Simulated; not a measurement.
# Ga2Ho, PBE: a self-consistent calculation at fixed positions

Program: an electronic-structure code (development build), plane waves with its own PAW datasets. The cell is a known structure type with other elements put in, then strained and with its atoms displaced. It was generated, and needn't be a real material.

## Input

Lengths are in Å, energies in eV and positions fractional. Keys for the starting density, mixing and convergence are left out.

```yaml
crystal:
  lattice:
    - [2.151778, 3.757852, -0.031938]
    - [-2.111146, 3.734393, -0.011317]
    - [-0.019968, -0.024182, 4.166517]
  atoms:
    - { symbol: Ga, position: [0.369385, 0.329064, 0.537906] }
    - { symbol: Ga, position: [0.711488, 0.600173, 0.489898] }
    - { symbol: Ho, position: [0.975205, 0.010498, 0.98146] }
kpoints:
  mp_grid: { grid: [5, 5, 4], shift: [0.5, 0.0, 0.5] }
magnetization:
  spin_polarized: false
scf:
  occupations: { method: fermi_dirac }
  lower_state_search: "off"
hamiltonian:
  pseudopotentials: { kind: paw }
  xc: pbe
basis:
  ecutwfc: 420
```

## Result

- Free energy: -18884.4502 eV per cell, -6294.8167 eV per atom (its zero depends on the PAW datasets)
- Energy extrapolated to zero smearing: -18884.0904 eV per cell
- Valence electrons: 47
- k-points at the start of the run: 50
- Spin: not polarised

Electrons near each atom are the smooth valence density's integral over a sphere (radii in Å: Ga 1.40, Ho 1.40). The spheres may overlap, only waves up to 11 Å⁻¹ are summed, and the values aren't ionic charges.

| Atom | Electrons |
|---|---|
| Ga 1 | 12.23 |
| Ga 2 | 12.23 |
| Ho 3 | 18.90 |

Long-wave Fourier components of the smooth valence density, as its integral over the cell times exp(-iG·r), in electrons:

| h k l | d, Å | Re | Im |
|---|---|---|---|
| 0 0 1 | 4.166 | -4.64 | 3.74 |
| 1 1 0 | 3.746 | 8.32 | 1.62 |
| 1 0 0 | 3.722 | 5.86 | 4.85 |
| 0 1 0 | 3.688 | 2.31 | -3.97 |
| 1 1 -1 | 2.801 | 21.4 | 0.12 |
| 1 0 -1 | 2.795 | 18.7 | -0.47 |
| 1 1 1 | 2.770 | 16.0 | 2.21 |
| 0 1 1 | 2.765 | 25.9 | 2.44 |
| 0 1 -1 | 2.758 | 21.4 | 0.53 |
| 1 0 1 | 2.757 | 22.1 | -0.09 |
| 2 1 0 | 2.165 | 23.9 | -1.55 |
| 1 2 0 | 2.144 | 23.5 | 2.80 |
| 1 -1 0 | 2.131 | 22.4 | -4.23 |
| 0 0 2 | 2.083 | 23.0 | -0.09 |

This state isn't known to be the ground state.
